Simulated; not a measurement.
# Pd8S8, LDA: a self-consistent calculation at fixed positions

Program: an electronic-structure code (development build), plane waves with its own PAW datasets. The cell matches entry 1011155 of the Crystallography Open Database, at 1.021 times its volume per atom.

## Input

Lengths are in Å, energies in eV and positions fractional. Keys for the starting density, mixing and convergence are left out.

```yaml
crystal:
  lattice:
    - [6.4746216, 0.0, 0.0]
    - [0.0, 6.4746216, 0.0]
    - [0.0, 0.0, 6.67600952]
  atoms:
    - { symbol: Pd, position: [0.0, 0.0, 0.25] }
    - { symbol: Pd, position: [0.0, 0.0, 0.75] }
    - { symbol: Pd, position: [0.0, 0.5, 0.0] }
    - { symbol: Pd, position: [0.5, 0.0, 0.5] }
    - { symbol: Pd, position: [0.475, 0.25, 0.0] }
    - { symbol: Pd, position: [0.75, 0.475, 0.5] }
    - { symbol: Pd, position: [0.525, 0.75, 0.0] }
    - { symbol: Pd, position: [0.25, 0.525, 0.5] }
    - { symbol: S, position: [0.2, 0.32, 0.22] }
    - { symbol: S, position: [0.68, 0.2, 0.72] }
    - { symbol: S, position: [0.8, 0.68, 0.22] }
    - { symbol: S, position: [0.32, 0.8, 0.72] }
    - { symbol: S, position: [0.8, 0.68, 0.78] }
    - { symbol: S, position: [0.32, 0.8, 0.28] }
    - { symbol: S, position: [0.2, 0.32, 0.78] }
    - { symbol: S, position: [0.68, 0.2, 0.28] }
kpoints:
  mp_grid: { grid: [3, 3, 3], shift: [0.0, 0.0, 0.5] }
magnetization:
  spin_polarized: false
scf:
  occupations: { method: methfessel_paxton, width: 0.0105 }
  lower_state_search: "off"
hamiltonian:
  pseudopotentials: { kind: paw }
  xc: lda
basis:
  ecutwfc: 420
```

## Result

- Free energy: -61719.1085 eV per cell, -3857.4443 eV per atom (its zero depends on the PAW datasets)
- Energy extrapolated to zero smearing: -61719.1085 eV per cell
- Valence electrons: 192
- k-points at the start of the run: 6
- Spin: not polarised

Electrons near each atom are the smooth valence density's integral over a sphere (radii in Å: Pd 1.40, S 1.32). The spheres may overlap, only waves up to 11 Å⁻¹ are summed, and the values aren't ionic charges.

| Atom | Electrons |
|---|---|
| Pd 1 | 17.23 |
| Pd 2 | 17.23 |
| Pd 3 | 17.69 |
| Pd 4 | 17.69 |
| Pd 5 | 17.51 |
| Pd 6 | 17.51 |
| Pd 7 | 17.51 |
| Pd 8 | 17.51 |
| S 9 | 5.51 |
| S 10 | 5.51 |
| S 11 | 5.51 |
| S 12 | 5.51 |
| S 13 | 5.51 |
| S 14 | 5.51 |
| S 15 | 5.51 |
| S 16 | 5.51 |

Long-wave Fourier components of the smooth valence density, as its integral over the cell times exp(-iG·r), in electrons:

| h k l | d, Å | Re | Im |
|---|---|---|---|
| 0 1 0 | 6.475 | -1.88 | 0.00 |
| 1 0 0 | 6.475 | -1.88 | 0.00 |
| 0 1 1 | 4.648 | -2.68 | 0.00 |
| 0 1 -1 | 4.648 | -2.68 | 0.00 |
| 1 0 1 | 4.648 | 2.68 | 0.00 |
| 1 0 -1 | 4.648 | 2.68 | 0.00 |
| 1 1 0 | 4.578 | -4.32 | 0.00 |
| 1 -1 0 | 4.578 | -4.32 | 0.00 |
| 1 1 1 | 3.776 | -12.8 | 0.00 |
| 1 1 -1 | 3.776 | -12.8 | 0.00 |
| 1 -1 1 | 3.776 | 12.8 | 0.00 |
| 1 -1 -1 | 3.776 | 12.8 | 0.00 |
| 0 0 2 | 3.338 | 28.0 | 0.00 |
| 0 2 0 | 3.237 | 31.4 | 0.00 |

This state isn't known to be the ground state.
